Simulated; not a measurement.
# Gd6As6, a composed functional: a self-consistent calculation at fixed positions

Program: an electronic-structure code (development build), plane waves with its own PAW datasets. The cell is a known structure type with other elements put in, at an estimated volume. It was generated, and needn't be a real material.

## Input

Lengths are in Å, energies in eV and positions fractional. Keys for the starting density, mixing and convergence are left out.

```yaml
crystal:
  lattice:
    - [7.990244, 0.0, 0.0]
    - [-3.995122, 6.919757, 0.0]
    - [0.0, 0.0, 6.020646]
  atoms:
    - { symbol: Gd, position: [0.645, 0.0, 0.5] }
    - { symbol: Gd, position: [0.355, 0.355, 0.5] }
    - { symbol: Gd, position: [0.0, 0.645, 0.5] }
    - { symbol: As, position: [0.0, 0.0, 0.29] }
    - { symbol: As, position: [0.0, 0.0, 0.71] }
    - { symbol: As, position: [0.3333, 0.6667, 0.21] }
    - { symbol: As, position: [0.3334, 0.6667, 0.79] }
    - { symbol: As, position: [0.6667, 0.3333, 0.21] }
    - { symbol: As, position: [0.6667, 0.3334, 0.79] }
    - { symbol: Gd, position: [0.31, 0.0, 0.0] }
    - { symbol: Gd, position: [0.69, 0.69, 0.0] }
    - { symbol: Gd, position: [0.0, 0.31, 0.0] }
kpoints:
  mp_grid: { grid: [3, 3, 3], shift: [0.0, 0.0, 0.5] }
magnetization:
  spin_polarized: false
scf:
  occupations: { method: gaussian, width: 0.1287 }
  lower_state_search: "off"
hamiltonian:
  pseudopotentials: { kind: paw }
  xc: { exchange: pbe, correlation: lyp }
basis:
  ecutwfc: 420
```

## Result

- Free energy: -85054.0061 eV per cell, -7087.8338 eV per atom (its zero depends on the PAW datasets)
- Energy extrapolated to zero smearing: -85053.7905 eV per cell
- Valence electrons: 198
- k-points at the start of the run: 10
- Spin: not polarised

Electrons near each atom are the smooth valence density's integral over a sphere (radii in Å: Gd 1.40, As 1.40). The spheres may overlap, only waves up to 11 Å⁻¹ are summed, and the values aren't ionic charges.

| Atom | Electrons |
|---|---|
| Gd 1 | 15.82 |
| Gd 2 | 15.82 |
| Gd 3 | 15.82 |
| As 4 | 14.19 |
| As 5 | 14.19 |
| As 6 | 14.18 |
| As 7 | 14.18 |
| As 8 | 14.18 |
| As 9 | 14.18 |
| Gd 10 | 15.85 |
| Gd 11 | 15.85 |
| Gd 12 | 15.85 |

Long-wave Fourier components of the smooth valence density, as the integral over the cell of the density times exp(-iG·r), in electrons:

| h k l | d, Å | Re | Im |
|---|---|---|---|
| 1 0 0 | 6.920 | 0.60 | 0.00 |
| 0 1 0 | 6.920 | 0.60 | 0.00 |
| 1 -1 0 | 6.920 | 0.60 | 0.00 |
| 0 0 1 | 6.021 | 6.70 | 0.00 |
| 0 1 1 | 4.542 | -5.60 | -0.01 |
| 0 1 -1 | 4.542 | -5.59 | 0.01 |
| 1 0 1 | 4.542 | -5.60 | -0.01 |
| 1 0 -1 | 4.542 | -5.59 | 0.01 |
| 1 -1 1 | 4.542 | -5.60 | 0.01 |
| 1 -1 -1 | 4.542 | -5.60 | -0.01 |
| 1 1 0 | 3.995 | 33.3 | 0.01 |
| 2 -1 0 | 3.995 | 33.3 | -0.03 |
| 1 -2 0 | 3.995 | 33.3 | 0.03 |
| 2 0 0 | 3.460 | 0.53 | 0.01 |

A later search on this cell and these settings reached a state 39 meV per atom lower, so the state above isn't the ground state. Spin polarisation was switched off, and a magnetic state may lie much lower.
